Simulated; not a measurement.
# Ni2O2, PBE +U: a self-consistent calculation at fixed positions

Program: an electronic-structure code (development build), plane waves with its own PAW datasets. The cell is a known structure type with other elements put in, at an estimated volume. It was generated, and needn't be a real material.

## Input

Lengths are in Å, energies in eV and positions fractional. Keys for the starting density, mixing and convergence are left out.

```yaml
crystal:
  lattice:
    - [2.07771556, 2.07771556, 0.0]
    - [-2.07771556, 2.07771556, 0.0]
    - [0.0, 0.0, 4.15543111]
  atoms:
    - { symbol: Ni, position: [0.0, 0.0, 0.0], spin: 2.0 }
    - { symbol: Ni, position: [0.5, 0.5, 0.5], spin: 2.0 }
    - { symbol: O, position: [0.0, 0.0, 0.5] }
    - { symbol: O, position: [0.5, 0.5, 0.0] }
kpoints:
  mp_grid: { grid: [6, 6, 4], shift: [0.5, 0.5, 0.5] }
magnetization:
  spin_polarized: true
scf:
  occupations: { method: fermi_dirac, width: 0.0402 }
hamiltonian:
  pseudopotentials: { kind: paw }
  xc: pbe
  hubbard:
    projectors: all-electron-ortho-atomic
    sites: [{ species: Ni, l: d, u_eff: 6.57 }]
basis:
  ecutwfc: 420
```

## Result

- Free energy: -12809.2151 eV per cell, -3202.3038 eV per atom (its zero depends on the PAW datasets)
- Energy extrapolated to zero smearing: -12809.2151 eV per cell
- Valence electrons: 48
- k-points at the start of the run: 12
- Spin: collinear
- Total spin moment of the cell: about 4.0 μB

Electrons near each atom are the smooth valence density's integral over a sphere (radii in Å: Ni 1.38, O 0.95). The spheres may overlap, only waves up to 11 Å⁻¹ are summed, and the values aren't ionic charges. The spin moments are the program's own, from other spheres that don't overlap.

| Atom | Electrons | Spin moment, μB |
|---|---|---|
| Ni 1 | 17.70 | 1.72 |
| Ni 2 | 17.70 | 1.72 |
| O 3 | 5.76 | 0.20 |
| O 4 | 5.76 | 0.20 |

Long-wave Fourier components of the smooth valence density, as its integral over the cell times exp(-iG·r), in electrons:

| h k l | d, Å | Re | Im |
|---|---|---|---|
| 0 1 1 | 2.399 | 16.3 | 0.00 |
| 0 1 -1 | 2.399 | 16.3 | 0.00 |
| 1 0 1 | 2.399 | 16.3 | 0.00 |
| 1 0 -1 | 2.399 | 16.3 | 0.00 |
| 1 1 0 | 2.078 | 27.9 | 0.00 |
| 1 -1 0 | 2.078 | 27.9 | 0.00 |
| 0 0 2 | 2.078 | 27.9 | 0.00 |
| 0 2 0 | 1.469 | 18.8 | 0.00 |
| 2 0 0 | 1.469 | 18.8 | 0.00 |
| 1 1 2 | 1.469 | 18.8 | 0.00 |
| 1 1 -2 | 1.469 | 18.8 | 0.00 |
| 1 -1 2 | 1.469 | 18.8 | 0.00 |
| 1 -1 -2 | 1.469 | 18.8 | 0.00 |
| 1 2 1 | 1.253 | 9.91 | 0.00 |

This state isn't known to be the ground state.
